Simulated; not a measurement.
# TmTi, a composed functional: a self-consistent calculation at fixed positions

Program: an electronic-structure code (development build), plane waves with its own PAW datasets. The cell is a known structure type with other elements put in, at an estimated volume. It was generated, and needn't be a real material.

## Input

Lengths are in Å, energies in eV and positions fractional. Keys for the starting density, mixing and convergence are left out.

```yaml
crystal:
  lattice:
    - [3.465356, 0.0, 0.0]
    - [0.0, 3.465356, 0.0]
    - [0.0, 0.0, 3.465356]
  atoms:
    - { symbol: Tm, position: [0.0, 0.0, 0.0] }
    - { symbol: Ti, position: [0.5, 0.5, 0.5] }
kpoints:
  mp_grid: { grid: [3, 3, 3], shift: [0, 0, 0] }
magnetization:
  spin_polarized: false
scf:
  occupations: { method: fermi_dirac, width: 0.0434 }
hamiltonian:
  pseudopotentials: { kind: paw }
  xc:
    exchange: hjs_pbesol
    correlation: pbesol
    exx: { coeff: 0.165, omega: 0.177 }
basis:
  ecutwfc: 420
```

## Result

The hybrid ran on the mesh above. Its free energy and density were then corrected to a 5×5×5 mesh, by adding the change that a PBEsol run showed between the two meshes.

- Free energy: -15290.3757 eV per cell, -7645.1879 eV per atom (its zero depends on the PAW datasets)
- Valence electrons: 35
- Spin: not polarised

Electrons near each atom are the smooth valence density's integral over a sphere (radii in Å: Tm 1.40, Ti 1.40). The spheres may overlap, only waves up to 11 Å⁻¹ are summed, and the values aren't ionic charges.

| Atom | Electrons |
|---|---|
| Tm 1 | 21.08 |
| Ti 2 | 10.75 |

Long-wave Fourier components of the smooth valence density, as its integral over the cell times exp(-iG·r), in electrons:

| h k l | d, Å | Re | Im |
|---|---|---|---|
| 0 0 1 | 3.465 | 8.95 | 0.00 |
| 0 1 0 | 3.465 | 8.95 | 0.00 |
| 1 0 0 | 3.465 | 8.95 | 0.00 |
| 0 1 1 | 2.450 | 19.7 | 0.00 |
| 0 1 -1 | 2.450 | 19.7 | 0.00 |
| 1 0 1 | 2.450 | 19.7 | 0.00 |
| 1 0 -1 | 2.450 | 19.7 | 0.00 |
| 1 1 0 | 2.450 | 19.6 | 0.00 |
| 1 -1 0 | 2.450 | 19.7 | 0.00 |
| 1 1 1 | 2.001 | 6.91 | 0.00 |
| 1 1 -1 | 2.001 | 6.91 | 0.00 |
| 1 -1 1 | 2.001 | 6.91 | 0.00 |
| 1 -1 -1 | 2.001 | 6.91 | 0.00 |
| 0 0 2 | 1.733 | 14.0 | 0.00 |

A later search on this cell and these settings reached a state 199 meV per atom lower, so the state above isn't the ground state.
